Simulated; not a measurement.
# Ag3Ge3Er3, r2SCAN: a self-consistent calculation at fixed positions

Program: an electronic-structure code (development build), plane waves with its own PAW datasets. The cell matches entry 1509305 of the Crystallography Open Database, at 1.036 times its volume per atom.

## Input

Lengths are in Å, energies in eV and positions fractional. Keys for the starting density, mixing and convergence are left out.

```yaml
crystal:
  lattice:
    - [3.574924, 6.191946, 0.0]
    - [-3.574924, 6.191946, 0.0]
    - [0.0, 0.0, 4.216597]
  atoms:
    - { symbol: Ag, position: [0.2498, 0.7502, 0.5] }
    - { symbol: Ag, position: [0.7502, 0.0, 0.5] }
    - { symbol: Ag, position: [0.0, 0.2498, 0.5] }
    - { symbol: Ge, position: [0.0, 0.0, 0.0] }
    - { symbol: Ge, position: [0.3333, 0.3334, 0.5] }
    - { symbol: Ge, position: [0.6667, 0.6666, 0.5] }
    - { symbol: Er, position: [0.5825, 0.4175, 0.0] }
    - { symbol: Er, position: [0.4175, 0.0, 0.0] }
    - { symbol: Er, position: [0.0, 0.5825, 0.0] }
kpoints:
  mp_grid: { grid: [3, 3, 4], shift: [0.0, 0.0, 0.0] }
magnetization:
  spin_polarized: false
scf:
  occupations: { method: gaussian, width: 0.0294 }
  lower_state_search: standard
hamiltonian:
  pseudopotentials: { kind: paw }
  xc: r2scan
basis:
  ecutwfc: 500
```

## Result

- Free energy: -72015.2779 eV per cell, -8001.6975 eV per atom (its zero depends on the PAW datasets)
- Energy extrapolated to zero smearing: -72015.2508 eV per cell
- Valence electrons: 165
- k-points at the start of the run: 19 (the crystal's symmetry wasn't imposed)
- Spin: not polarised

Electrons near each atom are the smooth valence density's integral over a sphere (radii in Å: Ag 1.40, Ge 1.40, Er 1.40). The spheres may overlap, only waves up to 11 Å⁻¹ are summed, and the values aren't ionic charges.

| Atom | Electrons |
|---|---|
| Ag 1 | 18.14 |
| Ag 2 | 18.14 |
| Ag 3 | 18.14 |
| Ge 4 | 13.01 |
| Ge 5 | 13.12 |
| Ge 6 | 13.12 |
| Er 7 | 19.97 |
| Er 8 | 19.97 |
| Er 9 | 19.97 |

Long-wave Fourier components of the smooth valence density, as its integral over the cell times exp(-iG·r), in electrons:

| h k l | d, Å | Re | Im |
|---|---|---|---|
| 0 1 0 | 6.192 | 2.71 | 0.00 |
| 1 0 0 | 6.192 | 2.73 | 0.00 |
| 1 1 0 | 6.192 | 2.73 | 0.00 |
| 0 0 1 | 4.217 | -5.29 | 0.00 |
| 1 -1 0 | 3.575 | -1.75 | -1.52 |
| 1 2 0 | 3.575 | -1.75 | -1.52 |
| 2 1 0 | 3.575 | -1.75 | 1.52 |
| 0 1 1 | 3.485 | -4.56 | 0.00 |
| 0 1 -1 | 3.485 | -4.56 | 0.00 |
| 1 0 1 | 3.485 | -4.57 | 0.00 |
| 1 0 -1 | 3.485 | -4.57 | 0.00 |
| 1 1 1 | 3.485 | -4.57 | 0.00 |
| 1 1 -1 | 3.485 | -4.57 | 0.00 |
| 0 2 0 | 3.096 | 16.8 | 0.00 |

This state isn't known to be the ground state.
